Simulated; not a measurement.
# K4Al2Fe2S8, r2SCAN: a self-consistent calculation at fixed positions

Program: an electronic-structure code (development build), plane waves with its own PAW datasets. The cell is a known structure type with other elements put in, at an estimated volume. It was generated, and needn't be a real material.

## Input

Lengths are in Å, energies in eV and positions fractional. Keys for the starting density, mixing and convergence are left out.

```yaml
crystal:
  lattice:
    - [-5.791251, 0.0, 0.0]
    - [2.895625, 0.0, 11.117765]
    - [2.895625, 6.451954, 0.0]
  atoms:
    - { symbol: K, position: [0.1942, 0.3884, 0.75] }
    - { symbol: K, position: [0.5558, 0.1116, 0.75] }
    - { symbol: K, position: [0.8058, 0.6116, 0.25] }
    - { symbol: K, position: [0.4442, 0.8884, 0.25] }
    - { symbol: Al, position: [0.625, 0.25, 0.25] }
    - { symbol: Al, position: [0.375, 0.75, 0.75] }
    - { symbol: Fe, position: [0.125, 0.25, 0.25] }
    - { symbol: Fe, position: [0.875, 0.75, 0.75] }
    - { symbol: S, position: [0.8718, 0.1352, 0.4522] }
    - { symbol: S, position: [0.2634, 0.1352, 0.0478] }
    - { symbol: S, position: [0.7844, 0.3648, 0.0478] }
    - { symbol: S, position: [0.5804, 0.3648, 0.4522] }
    - { symbol: S, position: [0.1282, 0.8648, 0.5478] }
    - { symbol: S, position: [0.7366, 0.8648, 0.9522] }
    - { symbol: S, position: [0.2156, 0.6352, 0.9522] }
    - { symbol: S, position: [0.4196, 0.6352, 0.5478] }
kpoints:
  mp_grid: { grid: [4, 2, 3], shift: [0.5, 0.5, 0.5] }
magnetization:
  spin_polarized: false
scf:
  occupations: { method: cold, width: 0.0467 }
  lower_state_search: "off"
hamiltonian:
  pseudopotentials: { kind: paw }
  xc: r2scan
basis:
  ecutwfc: 500
```

## Result

- Free energy: -23480.1002 eV per cell, -1467.5063 eV per atom (its zero depends on the PAW datasets)
- Energy extrapolated to zero smearing: -23480.0948 eV per cell
- Valence electrons: 122
- k-points at the start of the run: 12
- Spin: not polarised

Electrons near each atom are the smooth valence density's integral over a sphere (radii in Å: K 1.40, Al 1.40, Fe 1.40, S 1.32). The spheres may overlap, only waves up to 11 Å⁻¹ are summed, and the values aren't ionic charges.

| Atom | Electrons |
|---|---|
| K 1 | 7.82 |
| K 2 | 7.82 |
| K 3 | 7.82 |
| K 4 | 7.82 |
| Al 5 | 2.99 |
| Al 6 | 2.99 |
| Fe 7 | 15.16 |
| Fe 8 | 15.16 |
| S 9 | 5.35 |
| S 10 | 5.35 |
| S 11 | 5.35 |
| S 12 | 5.35 |
| S 13 | 5.35 |
| S 14 | 5.35 |
| S 15 | 5.35 |
| S 16 | 5.35 |

Long-wave Fourier components of the smooth valence density, as its integral over the cell times exp(-iG·r), in electrons:

| h k l | d, Å | Re | Im |
|---|---|---|---|
| 0 1 1 | 5.580 | -21.9 | 0.00 |
| 0 1 -1 | 5.580 | 21.9 | 0.00 |
| 0 2 0 | 5.559 | -32.1 | 0.00 |
| 1 0 0 | 5.140 | 8.61 | 0.00 |
| 1 0 -1 | 5.140 | 8.61 | 0.00 |
| 1 -1 0 | 5.140 | 8.61 | 0.00 |
| 1 -1 -1 | 5.140 | -8.61 | 0.00 |
| 1 1 0 | 4.302 | -20.2 | 0.00 |
| 1 1 -1 | 4.302 | 20.2 | 0.00 |
| 1 -2 0 | 4.302 | -20.2 | 0.00 |
| 1 -2 -1 | 4.302 | -20.2 | 0.00 |
| 1 -1 -2 | 3.412 | -5.07 | 0.00 |
| 1 0 1 | 3.412 | -5.07 | 0.00 |
| 1 0 -2 | 3.412 | -5.07 | 0.00 |

This state isn't known to be the ground state.
